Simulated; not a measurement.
# TlSr, PBE: a self-consistent calculation at fixed positions

Program: an electronic-structure code (development build), plane waves with its own PAW datasets. The cell is a known structure type with other elements put in, then strained and with its atoms displaced. It was generated, and needn't be a real material.

## Input

Lengths are in Å, energies in eV and positions fractional. Keys for the starting density, mixing and convergence are left out.

```yaml
crystal:
  lattice:
    - [4.074996, -0.013101, -0.026668]
    - [-0.013101, 4.054244, -0.012621]
    - [-0.026668, -0.012621, 3.965847]
  atoms:
    - { symbol: Tl, position: [0.501715, 0.504022, 0.50922] }
    - { symbol: Sr, position: [0.998868, 0.006725, 0.023606] }
kpoints:
  mp_grid: { grid: [5, 5, 5], shift: [0.0, 0.0, 0.0] }
magnetization:
  spin_polarized: false
scf:
  occupations: { method: gaussian, width: 0.1491 }
  lower_state_search: "off"
hamiltonian:
  pseudopotentials: { kind: paw }
  xc: pbe
basis:
  ecutwfc: 420
```

## Result

- Free energy: -14989.1607 eV per cell, -7494.5804 eV per atom (its zero depends on the PAW datasets)
- Energy extrapolated to zero smearing: -14989.1465 eV per cell
- Valence electrons: 23
- k-points at the start of the run: 63
- Spin: not polarised

Electrons near each atom are the smooth valence density's integral over a sphere (radii in Å: Tl 1.40, Sr 1.40). The spheres may overlap, only waves up to 11 Å⁻¹ are summed, and the values aren't ionic charges.

| Atom | Electrons |
|---|---|
| Tl 1 | 11.33 |
| Sr 2 | 8.03 |

Long-wave Fourier components of the smooth valence density, as its integral over the cell times exp(-iG·r), in electrons:

| h k l | d, Å | Re | Im |
|---|---|---|---|
| 1 0 0 | 4.075 | -2.87 | 0.14 |
| 0 1 0 | 4.054 | -2.87 | -0.03 |
| 0 0 1 | 3.966 | -2.90 | -0.38 |
| 1 -1 0 | 2.883 | 10.9 | 0.31 |
| 1 1 0 | 2.865 | 10.8 | -0.39 |
| 1 0 -1 | 2.861 | 10.8 | 0.97 |
| 0 1 -1 | 2.844 | 10.7 | 0.66 |
| 0 1 1 | 2.826 | 10.6 | -1.34 |
| 1 0 1 | 2.823 | 10.6 | -1.04 |
| 1 1 -1 | 2.337 | -1.64 | 0.27 |
| 1 -1 -1 | 2.337 | -1.67 | 0.29 |
| 1 -1 1 | 2.327 | -1.62 | -0.11 |
| 1 1 1 | 2.307 | -1.63 | -0.14 |
| 2 0 0 | 2.037 | 6.35 | -0.05 |

This state isn't known to be the ground state.
